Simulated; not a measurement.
# HgPt2O6, PBEsol: a self-consistent calculation at fixed positions

Program: an electronic-structure code (development build), plane waves with its own PAW datasets. The cell is a known structure type with other elements put in, at an estimated volume. It was generated, and needn't be a real material.

## Input

Lengths are in Å, energies in eV and positions fractional. Keys for the starting density, mixing and convergence are left out.

```yaml
crystal:
  lattice:
    - [4.617826, 0.0, 0.0]
    - [-2.308913, 3.999158, 0.0]
    - [0.0, 0.0, 4.746453]
  atoms:
    - { symbol: Hg, position: [0.0, 0.0, 0.0] }
    - { symbol: Pt, position: [0.3333, 0.6667, 0.5] }
    - { symbol: Pt, position: [0.6667, 0.3333, 0.5] }
    - { symbol: O, position: [0.38, 0.0, 0.2955] }
    - { symbol: O, position: [0.0, 0.38, 0.2955] }
    - { symbol: O, position: [0.62, 0.62, 0.2955] }
    - { symbol: O, position: [0.0, 0.62, 0.7045] }
    - { symbol: O, position: [0.62, 0.0, 0.7045] }
    - { symbol: O, position: [0.38, 0.38, 0.7045] }
kpoints:
  mp_grid: { grid: [5, 5, 4], shift: [0.0, 0.0, 0.0] }
magnetization:
  spin_polarized: false
scf:
  occupations: { method: fermi_dirac }
  lower_state_search: "off"
hamiltonian:
  pseudopotentials: { kind: paw }
  xc: pbesol
basis:
  ecutwfc: 420
```

## Result

- Free energy: -41777.9738 eV per cell, -4641.9971 eV per atom (its zero depends on the PAW datasets)
- Energy extrapolated to zero smearing: -41777.9206 eV per cell
- Valence electrons: 92
- k-points at the start of the run: 33
- Spin: not polarised

Electrons near each atom are the smooth valence density's integral over a sphere (radii in Å: Hg 1.40, Pt 1.40, O 0.95). The spheres may overlap, only waves up to 11 Å⁻¹ are summed, and the values aren't ionic charges.

| Atom | Electrons |
|---|---|
| Hg 1 | 18.66 |
| Pt 2 | 20.78 |
| Pt 3 | 20.78 |
| O 4 | 6.13 |
| O 5 | 6.13 |
| O 6 | 6.13 |
| O 7 | 6.13 |
| O 8 | 6.13 |
| O 9 | 6.13 |

Long-wave Fourier components of the smooth valence density, as its integral over the cell times exp(-iG·r), in electrons:

| h k l | d, Å | Re | Im |
|---|---|---|---|
| 0 0 1 | 4.747 | -21.1 | 0.00 |
| 0 1 0 | 3.999 | -2.65 | 0.00 |
| 1 0 0 | 3.999 | -2.65 | 0.00 |
| 1 -1 0 | 3.999 | -2.66 | 0.00 |
| 0 1 1 | 3.058 | 24.6 | 0.00 |
| 0 1 -1 | 3.058 | 24.6 | 0.00 |
| 1 0 1 | 3.058 | 24.6 | 0.00 |
| 1 0 -1 | 3.058 | 24.6 | 0.00 |
| 1 -1 1 | 3.058 | 24.6 | 0.00 |
| 1 -1 -1 | 3.058 | 24.6 | 0.00 |
| 0 0 2 | 2.373 | 7.88 | 0.00 |
| 1 1 0 | 2.309 | 15.5 | 0.00 |
| 1 -2 0 | 2.309 | 15.5 | 0.00 |
| 2 -1 0 | 2.309 | 15.5 | 0.00 |

This state isn't known to be the ground state.
